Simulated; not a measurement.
# CdRb2Se2O6, r2SCAN: a self-consistent calculation at fixed positions

Program: an electronic-structure code (development build), plane waves with its own PAW datasets. The cell matches entry 1560328 of the Crystallography Open Database, at 1.020 times its volume per atom.

## Input

Lengths are in Å, energies in eV and positions fractional. Keys for the starting density, mixing and convergence are left out.

```yaml
crystal:
  lattice:
    - [5.787948, 0.0, 0.0]
    - [-2.893974, 5.012514, 0.0]
    - [-2.893974, 1.670838, 6.599094]
  atoms:
    - { symbol: Cd, position: [0.0, 0.0, 0.0] }
    - { symbol: Rb, position: [0.8038, 0.1962, 0.4113] }
    - { symbol: Rb, position: [0.1962, 0.8038, 0.5887] }
    - { symbol: Se, position: [0.62695, 0.37305, 0.88075] }
    - { symbol: Se, position: [0.37305, 0.62695, 0.11925] }
    - { symbol: O, position: [0.74441, 0.25559, 0.77203] }
    - { symbol: O, position: [0.74441, 0.71679, 0.77203] }
    - { symbol: O, position: [0.28321, 0.25559, 0.77203] }
    - { symbol: O, position: [0.25559, 0.74441, 0.22797] }
    - { symbol: O, position: [0.71679, 0.74441, 0.22797] }
    - { symbol: O, position: [0.25559, 0.28321, 0.22797] }
kpoints:
  mp_grid: { grid: [4, 4, 3], shift: [0.5, 0.5, 0.0] }
magnetization:
  spin_polarized: false
scf:
  occupations: { method: fermi_dirac, width: 0.0857 }
  lower_state_search: "off"
hamiltonian:
  pseudopotentials: { kind: paw }
  xc: r2scan
total_charge: -2
basis:
  ecutwfc: 500
```

## Result

- Free energy: -29171.4769 eV per cell, -2651.9524 eV per atom (its zero depends on the PAW datasets)
- Energy extrapolated to zero smearing: -29171.4325 eV per cell
- Valence electrons: 108
- k-points at the start of the run: 16
- Spin: not polarised

Electrons near each atom are the smooth valence density's integral over a sphere (radii in Å: Cd 1.40, Rb 1.40, Se 1.40, O 0.95). The spheres may overlap, only waves up to 11 Å⁻¹ are summed, and the values aren't ionic charges.

| Atom | Electrons |
|---|---|
| Cd 1 | 18.80 |
| Rb 2 | 7.52 |
| Rb 3 | 7.52 |
| Se 4 | 17.02 |
| Se 5 | 17.02 |
| O 6 | 5.81 |
| O 7 | 5.81 |
| O 8 | 5.81 |
| O 9 | 5.81 |
| O 10 | 5.81 |
| O 11 | 5.81 |

Long-wave Fourier components of the smooth valence density, as its integral over the cell times exp(-iG·r), in electrons:

| h k l | d, Å | Re | Im |
|---|---|---|---|
| 0 0 1 | 6.599 | 31.6 | 0.00 |
| 1 0 0 | 4.859 | -0.54 | 0.00 |
| 0 1 0 | 4.859 | -0.54 | 0.00 |
| 1 -1 -1 | 4.859 | -0.56 | 0.00 |
| 0 1 1 | 4.472 | 16.7 | 0.00 |
| 1 0 -1 | 4.472 | 16.7 | 0.00 |
| 1 -1 0 | 4.472 | 16.7 | 0.00 |
| 1 0 1 | 3.522 | -16.6 | 0.00 |
| 0 1 -1 | 3.522 | -16.6 | 0.00 |
| 1 -1 -2 | 3.522 | -16.6 | 0.00 |
| 0 0 2 | 3.300 | -7.22 | 0.00 |
| 0 1 2 | 3.107 | 41.5 | 0.00 |
| 1 0 -2 | 3.107 | 41.5 | 0.00 |
| 1 -1 1 | 3.107 | 41.5 | 0.00 |

This state isn't known to be the ground state.
